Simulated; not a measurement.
# Te4AuCl2, PBE: a self-consistent calculation at fixed positions

Program: an electronic-structure code (development build), plane waves with its own PAW datasets. The cell is a crystal's, with a point defect. It was generated, and needn't be a real material.

## Input

Lengths are in Å, energies in eV and positions fractional. Keys for the starting density, mixing and convergence are left out.

```yaml
crystal:
  lattice:
    - [4.013995, 0.001913, 0.003976]
    - [2.004175, -5.985382, -0.001638]
    - [-0.008677, -0.005361, -8.743181]
  atoms:
    - { symbol: Te, position: [0.634056, 0.76483, 0.943382] }
    - { symbol: Te, position: [0.340209, 0.263025, 0.457894] }
    - { symbol: Te, position: [0.369041, 0.237462, 0.077798] }
    - { symbol: Te, position: [0.635408, 0.807042, 0.531815] }
    - { symbol: Au, position: [0.989556, 0.872631, 0.742951] }
    - { symbol: Cl, position: [0.814294, 0.308783, 0.773202] }
    - { symbol: Cl, position: [0.2138, 0.65952, 0.244809] }
kpoints:
  mp_grid: { grid: [5, 3, 2], shift: [0.0, 0.5, 0.0] }
magnetization:
  spin_polarized: false
scf:
  occupations: { method: fermi_dirac, width: 0.0288 }
  lower_state_search: "off"
hamiltonian:
  pseudopotentials: { kind: paw }
  xc: pbe
basis:
  ecutwfc: 420
```

## Result

- Free energy: -43227.7092 eV per cell, -6175.3870 eV per atom (its zero depends on the PAW datasets)
- Energy extrapolated to zero smearing: -43227.7022 eV per cell
- Valence electrons: 97
- k-points at the start of the run: 16
- Spin: not polarised

Electrons near each atom are the smooth valence density's integral over a sphere (radii in Å: Te 1.40, Au 1.40, Cl 1.28). The spheres may overlap, only waves up to 11 Å⁻¹ are summed, and the values aren't ionic charges.

| Atom | Electrons |
|---|---|
| Te 1 | 13.99 |
| Te 2 | 13.84 |
| Te 3 | 13.78 |
| Te 4 | 14.07 |
| Au 5 | 17.99 |
| Cl 6 | 6.15 |
| Cl 7 | 6.13 |

Long-wave Fourier components of the smooth valence density, as its integral over the cell times exp(-iG·r), in electrons:

| h k l | d, Å | Re | Im |
|---|---|---|---|
| 0 0 1 | 8.743 | -1.47 | 15.0 |
| 0 1 0 | 5.986 | 12.2 | 10.5 |
| 0 1 1 | 4.942 | -19.8 | 13.1 |
| 0 1 -1 | 4.937 | 15.3 | -12.8 |
| 0 0 2 | 4.372 | 12.3 | -0.92 |
| 1 0 0 | 3.807 | -11.5 | -0.08 |
| 1 1 0 | 3.805 | -21.3 | 13.6 |
| 0 1 2 | 3.533 | -5.62 | -10.2 |
| 0 1 -2 | 3.528 | 2.75 | -4.14 |
| 1 0 -1 | 3.493 | 18.1 | -13.0 |
| 1 1 -1 | 3.491 | -0.82 | -13.0 |
| 1 0 1 | 3.487 | -19.8 | 16.5 |
| 1 1 1 | 3.487 | 6.09 | 6.27 |
| 0 2 0 | 2.993 | -39.0 | 18.7 |

This state isn't known to be the ground state.
